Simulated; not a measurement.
# CoCr, PBEsol: a self-consistent calculation at fixed positions

Program: an electronic-structure code (development build), plane waves with its own PAW datasets. The cell is a known structure type with other elements put in, at an estimated volume. It was generated, and needn't be a real material.

## Input

Lengths are in Å, energies in eV and positions fractional. Keys for the starting density, mixing and convergence are left out.

```yaml
crystal:
  lattice:
    - [2.57865879, 0.0, 0.0]
    - [0.0, 2.57865879, 0.0]
    - [0.0, 0.0, 3.64677424]
  atoms:
    - { symbol: Co, position: [0.0, 0.0, 0.0], spin: 2.37, spin_axis: [0.0, 0.0, 1.0] }
    - { symbol: Cr, position: [0.5, 0.5, 0.5], spin: 2.37, spin_axis: [0.86603, 0.0, -0.5] }
kpoints:
  mp_grid: { grid: [7, 7, 5], shift: [0.0, 0.0, 0.0] }
magnetization:
  noncollinear: true
  spin_orbit: false
scf:
  occupations: { method: fermi_dirac, width: 0.0369 }
hamiltonian:
  pseudopotentials: { kind: paw }
  xc: pbesol
basis:
  ecutwfc: 420
```

## Result

The moments were held by a constraint that the input above leaves out: spin_locking {"lock_directions": true}.

- Free energy: -8441.8266 eV per cell, -4220.9133 eV per atom (its zero depends on the PAW datasets)
- Energy extrapolated to zero smearing: -8441.8237 eV per cell
- Valence electrons: 31
- k-points at the start of the run: 30
- Spin: spinor wavefunctions, with every site's spin moment under 0.01 μB

Electrons near each atom are the smooth valence density's integral over a sphere (radii in Å: Co 1.39, Cr 1.40). The spheres may overlap, only waves up to 11 Å⁻¹ are summed, and the values aren't ionic charges.

| Atom | Electrons |
|---|---|
| Co 1 | 16.90 |
| Cr 2 | 13.69 |

Long-wave Fourier components of the smooth valence density, as the integral over the cell of the density times exp(-iG·r), in electrons:

| h k l | d, Å | Re | Im |
|---|---|---|---|
| 0 0 1 | 3.647 | 3.24 | 0.00 |
| 0 1 0 | 2.579 | 3.20 | 0.00 |
| 1 0 0 | 2.579 | 3.20 | 0.00 |
| 0 1 1 | 2.106 | 16.8 | 0.00 |
| 0 1 -1 | 2.106 | 16.8 | 0.00 |
| 1 0 1 | 2.106 | 16.8 | 0.00 |
| 1 0 -1 | 2.106 | 16.8 | 0.00 |
| 0 0 2 | 1.823 | 14.6 | 0.00 |
| 1 1 0 | 1.823 | 14.6 | 0.00 |
| 1 -1 0 | 1.823 | 14.6 | 0.00 |
| 1 1 1 | 1.631 | 2.74 | 0.00 |
| 1 1 -1 | 1.631 | 2.74 | 0.00 |
| 1 -1 1 | 1.631 | 2.74 | 0.00 |
| 1 -1 -1 | 1.631 | 2.74 | 0.00 |
